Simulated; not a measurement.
# AuTe2Cs2Br4, r2SCAN: a self-consistent calculation at fixed positions

Program: an electronic-structure code (development build), plane waves with its own PAW datasets. The cell is a known structure type with other elements put in, then strained and with its atoms displaced. It was generated, and needn't be a real material.

## Input

Lengths are in Å, energies in eV and positions fractional. Keys for the starting density, mixing and convergence are left out.

```yaml
crystal:
  lattice:
    - [-4.148738, 4.205771, 4.516473]
    - [4.072237, -4.174702, 4.415956]
    - [4.095994, 4.121959, -4.487441]
  atoms:
    - { symbol: Au, position: [0.997181, 0.960525, 0.031606] }
    - { symbol: Te, position: [0.337809, 0.337948, 0.995846] }
    - { symbol: Te, position: [0.677482, 0.663558, 0.987407] }
    - { symbol: Cs, position: [0.752089, 0.274674, 0.513849] }
    - { symbol: Cs, position: [0.245313, 0.722915, 0.504271] }
    - { symbol: Br, position: [0.210756, 0.218652, 0.428116] }
    - { symbol: Br, position: [0.219717, 0.777216, 0.975803] }
    - { symbol: Br, position: [0.803451, 0.763266, 0.589016] }
    - { symbol: Br, position: [0.844778, 0.230055, 0.03281] }
kpoints:
  mp_grid: { grid: [3, 3, 3], shift: [0.0, 0.0, 0.0] }
magnetization:
  spin_polarized: false
scf:
  occupations: { method: fermi_dirac }
  lower_state_search: "off"
hamiltonian:
  pseudopotentials: { kind: paw }
  xc: r2scan
basis:
  ecutwfc: 500
```

## Result

- Free energy: -49702.1977 eV per cell, -5522.4664 eV per atom (its zero depends on the PAW datasets)
- Energy extrapolated to zero smearing: -49702.0861 eV per cell
- Valence electrons: 97
- k-points at the start of the run: 14
- Spin: not polarised

Electrons near each atom are the smooth valence density's integral over a sphere (radii in Å: Au 1.40, Te 1.40, Cs 1.40, Br 1.40). The spheres may overlap, only waves up to 11 Å⁻¹ are summed, and the values aren't ionic charges.

| Atom | Electrons |
|---|---|
| Au 1 | 18.10 |
| Te 2 | 13.92 |
| Te 3 | 14.05 |
| Cs 4 | 6.69 |
| Cs 5 | 6.70 |
| Br 6 | 6.22 |
| Br 7 | 6.15 |
| Br 8 | 6.10 |
| Br 9 | 6.11 |

Long-wave Fourier components of the smooth valence density, as its integral over the cell times exp(-iG·r), in electrons:

| h k l | d, Å | Re | Im |
|---|---|---|---|
| 1 0 0 | 6.111 | 11.1 | -0.04 |
| 1 0 -1 | 6.079 | 8.50 | 4.42 |
| 0 1 -1 | 6.070 | 10.7 | 8.47 |
| 0 1 0 | 5.976 | 2.83 | 4.17 |
| 1 -1 0 | 5.868 | 32.0 | -4.35 |
| 0 0 1 | 5.794 | 31.6 | -0.84 |
| 1 1 -1 | 4.466 | 8.88 | 6.06 |
| 1 -1 1 | 4.163 | 32.8 | -3.85 |
| 1 -1 -1 | 4.083 | 30.4 | -0.51 |
| 2 0 -1 | 3.583 | 10.8 | 7.46 |
| 1 1 -2 | 3.550 | 7.87 | 8.99 |
| 0 2 -1 | 3.525 | 7.86 | 10.9 |
| 1 1 0 | 3.524 | 10.1 | 2.47 |
| 2 -1 0 | 3.458 | 1.97 | -0.10 |

This state isn't known to be the ground state.
